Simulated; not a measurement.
# Pd4Ge4, r2SCAN: a self-consistent calculation at fixed positions

Program: an electronic-structure code (development build), plane waves with its own PAW datasets. The cell is a known structure type with other elements put in, then strained and with its atoms displaced. It was generated, and needn't be a real material.

## Input

Lengths are in Å, energies in eV and positions fractional. Keys for the starting density, mixing and convergence are left out.

```yaml
crystal:
  lattice:
    - [5.685455, -0.067014, -0.061551]
    - [-0.043321, 3.763721, 0.088592]
    - [-0.065479, 0.145792, 6.212053]
  atoms:
    - { symbol: Pd, position: [0.009064, 0.219101, 0.181256] }
    - { symbol: Pd, position: [0.520813, 0.720467, 0.689121] }
    - { symbol: Pd, position: [0.52178, 0.236369, 0.306298] }
    - { symbol: Pd, position: [0.018366, 0.725492, 0.818779] }
    - { symbol: Ge, position: [0.161792, 0.271091, 0.60385] }
    - { symbol: Ge, position: [0.326183, 0.734421, 0.1065] }
    - { symbol: Ge, position: [0.666253, 0.306116, 0.920743] }
    - { symbol: Ge, position: [0.810944, 0.697599, 0.428572] }
kpoints:
  mp_grid: { grid: [3, 5, 3], shift: [0.0, 0.5, 0.5] }
magnetization:
  spin_polarized: false
scf:
  occupations: { method: fermi_dirac }
  lower_state_search: "off"
hamiltonian:
  pseudopotentials: { kind: paw }
  xc: r2scan
basis:
  ecutwfc: 500
```

## Result

- Free energy: -45156.8338 eV per cell, -5644.6042 eV per atom (its zero depends on the PAW datasets)
- Energy extrapolated to zero smearing: -45156.7837 eV per cell
- Valence electrons: 128
- k-points at the start of the run: 23
- Spin: not polarised

Electrons near each atom are the smooth valence density's integral over a sphere (radii in Å: Pd 1.40, Ge 1.40). The spheres may overlap, only waves up to 11 Å⁻¹ are summed, and the values aren't ionic charges.

| Atom | Electrons |
|---|---|
| Pd 1 | 17.42 |
| Pd 2 | 17.53 |
| Pd 3 | 17.52 |
| Pd 4 | 17.55 |
| Ge 5 | 12.97 |
| Ge 6 | 13.05 |
| Ge 7 | 13.16 |
| Ge 8 | 13.09 |

Long-wave Fourier components of the smooth valence density, as its integral over the cell times exp(-iG·r), in electrons:

| h k l | d, Å | Re | Im |
|---|---|---|---|
| 0 0 1 | 6.206 | 1.50 | 0.21 |
| 1 0 0 | 5.683 | -0.60 | 2.17 |
| 1 0 -1 | 4.235 | 4.17 | -5.86 |
| 1 0 1 | 4.149 | 4.81 | -1.13 |
| 0 1 0 | 3.760 | -10.5 | 0.03 |
| 0 1 1 | 3.284 | -23.4 | -8.89 |
| 1 -1 0 | 3.169 | 1.47 | -2.69 |
| 0 1 -1 | 3.151 | 24.2 | 6.00 |
| 1 1 0 | 3.104 | 2.49 | -5.33 |
| 0 0 2 | 3.103 | -17.0 | -3.64 |
| 1 -1 -1 | 2.882 | -24.1 | -5.38 |
| 2 0 0 | 2.842 | 22.5 | -12.2 |
| 1 1 1 | 2.807 | 30.1 | -2.20 |
| 1 -1 1 | 2.766 | -23.7 | 1.96 |

This state isn't known to be the ground state.
